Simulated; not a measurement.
# Ho2AuGe2, PBEsol: a self-consistent calculation at fixed positions

Program: an electronic-structure code (development build), plane waves with its own PAW datasets. The cell is a crystal's, with a point defect. It was generated, and needn't be a real material.

## Input

Lengths are in Å, energies in eV and positions fractional. Keys for the starting density, mixing and convergence are left out.

```yaml
crystal:
  lattice:
    - [4.508624, -0.012795, -0.04712]
    - [-2.265392, 4.01255, -0.007137]
    - [-0.077437, -0.058251, 7.365362]
  atoms:
    - { symbol: Ho, position: [0.045208, 0.034057, 0.995451] }
    - { symbol: Ho, position: [0.040356, 0.023168, 0.498925] }
    - { symbol: Au, position: [0.620087, 0.281426, 0.688597] }
    - { symbol: Ge, position: [0.235785, 0.571094, 0.609389] }
    - { symbol: Ge, position: [0.658509, 0.417065, 0.18447] }
kpoints:
  mp_grid: { grid: [5, 5, 3], shift: [0.5, 0.0, 0.5] }
magnetization:
  spin_polarized: false
scf:
  occupations: { method: fermi_dirac, width: 0.0479 }
  lower_state_search: "off"
hamiltonian:
  pseudopotentials: { kind: paw }
  xc: pbesol
basis:
  ecutwfc: 420
```

## Result

- Free energy: -43925.4952 eV per cell, -8785.0990 eV per atom (its zero depends on the PAW datasets)
- Energy extrapolated to zero smearing: -43925.2462 eV per cell
- Valence electrons: 89
- k-points at the start of the run: 38
- Spin: not polarised

Electrons near each atom are the smooth valence density's integral over a sphere (radii in Å: Ho 1.40, Au 1.40, Ge 1.40). The spheres may overlap, only waves up to 11 Å⁻¹ are summed, and the values aren't ionic charges.

| Atom | Electrons |
|---|---|
| Ho 1 | 18.87 |
| Ho 2 | 19.21 |
| Au 3 | 17.98 |
| Ge 4 | 13.17 |
| Ge 5 | 12.73 |

Long-wave Fourier components of the smooth valence density, as its integral over the cell times exp(-iG·r), in electrons:

| h k l | d, Å | Re | Im |
|---|---|---|---|
| 0 0 1 | 7.364 | -11.5 | 12.8 |
| 0 1 0 | 4.006 | 8.84 | -20.6 |
| 1 -1 0 | 3.938 | 19.0 | -16.5 |
| 1 0 0 | 3.919 | 15.1 | -0.55 |
| 0 0 2 | 3.682 | 15.6 | -27.0 |
| 0 1 -1 | 3.542 | -0.12 | -1.98 |
| 1 0 -1 | 3.497 | -5.99 | 10.6 |
| 0 1 1 | 3.496 | 8.98 | -1.40 |
| 1 -1 -1 | 3.488 | 11.9 | 3.54 |
| 1 -1 1 | 3.458 | 2.08 | -16.4 |
| 1 0 1 | 3.423 | 6.76 | 5.13 |
| 0 1 -2 | 2.732 | 36.8 | -9.43 |
| 1 0 -2 | 2.719 | 31.5 | -27.8 |
| 1 -1 -2 | 2.704 | 33.1 | 2.93 |

This state isn't known to be the ground state.
